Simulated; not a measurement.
# Au4In8Na4, r2SCAN: a self-consistent calculation at fixed positions

Program: an electronic-structure code (development build), plane waves with its own PAW datasets. The cell is a known structure type with other elements put in, at an estimated volume. It was generated, and needn't be a real material.

## Input

Lengths are in Å, energies in eV and positions fractional. Keys for the starting density, mixing and convergence are left out.

```yaml
crystal:
  lattice:
    - [7.082105, 0.0, 0.0]
    - [0.0, 8.483128, 0.0]
    - [-1.789379, 0.0, 6.572398]
  atoms:
    - { symbol: Au, position: [0.2176, 0.6311, 0.0087] }
    - { symbol: Au, position: [0.7824, 0.1311, 0.4913] }
    - { symbol: Au, position: [0.7824, 0.3689, 0.9913] }
    - { symbol: Au, position: [0.2176, 0.8689, 0.5087] }
    - { symbol: In, position: [0.4157, 0.8314, 0.2506] }
    - { symbol: In, position: [0.5843, 0.3314, 0.2494] }
    - { symbol: In, position: [0.5843, 0.1686, 0.7494] }
    - { symbol: In, position: [0.4157, 0.6686, 0.7506] }
    - { symbol: Na, position: [0.275, 0.366, 0.488] }
    - { symbol: Na, position: [0.725, 0.866, 0.012] }
    - { symbol: Na, position: [0.725, 0.634, 0.512] }
    - { symbol: Na, position: [0.275, 0.134, 0.988] }
    - { symbol: In, position: [0.9795, 0.5764, 0.2122] }
    - { symbol: In, position: [0.0205, 0.0764, 0.2878] }
    - { symbol: In, position: [0.0205, 0.4236, 0.7878] }
    - { symbol: In, position: [0.9795, 0.9236, 0.7122] }
kpoints:
  mp_grid: { grid: [3, 2, 3], shift: [0.0, 0.0, 0.5] }
magnetization:
  spin_polarized: false
scf:
  occupations: { method: gaussian, width: 0.1328 }
  lower_state_search: "off"
hamiltonian:
  pseudopotentials: { kind: paw }
  xc: r2scan
basis:
  ecutwfc: 500
```

## Result

- Free energy: -103499.4210 eV per cell, -6468.7138 eV per atom (its zero depends on the PAW datasets)
- Energy extrapolated to zero smearing: -103499.3829 eV per cell
- Valence electrons: 216
- k-points at the start of the run: 10
- Spin: not polarised

Electrons near each atom are the smooth valence density's integral over a sphere (radii in Å: Au 1.40, In 1.40, Na 1.40). The spheres may overlap, only waves up to 11 Å⁻¹ are summed, and the values aren't ionic charges.

| Atom | Electrons |
|---|---|
| Au 1 | 18.18 |
| Au 2 | 18.18 |
| Au 3 | 18.18 |
| Au 4 | 18.18 |
| In 5 | 11.58 |
| In 6 | 11.58 |
| In 7 | 11.58 |
| In 8 | 11.58 |
| Na 9 | 8.33 |
| Na 10 | 8.33 |
| Na 11 | 8.33 |
| Na 12 | 8.33 |
| In 13 | 11.64 |
| In 14 | 11.64 |
| In 15 | 11.64 |
| In 16 | 11.64 |

Long-wave Fourier components of the smooth valence density, as its integral over the cell times exp(-iG·r), in electrons:

| h k l | d, Å | Re | Im |
|---|---|---|---|
| 1 0 0 | 6.833 | 14.6 | 0.00 |
| 1 1 0 | 5.322 | 39.4 | 0.00 |
| 1 -1 0 | 5.322 | -39.4 | 0.00 |
| 0 1 1 | 5.196 | -31.6 | 0.00 |
| 0 1 -1 | 5.196 | -31.6 | 0.00 |
| 1 1 -1 | 4.624 | -9.09 | 0.00 |
| 1 -1 -1 | 4.624 | -9.09 | 0.00 |
| 0 2 0 | 4.242 | -5.78 | 0.00 |
| 1 1 1 | 3.775 | -27.2 | 0.00 |
| 1 -1 1 | 3.775 | -27.2 | 0.00 |
| 1 2 0 | 3.604 | 35.0 | 0.00 |
| 1 -2 0 | 3.604 | 35.0 | 0.00 |
| 0 2 1 | 3.564 | 1.13 | 0.00 |
| 0 2 -1 | 3.564 | -1.13 | 0.00 |

This state isn't known to be the ground state.
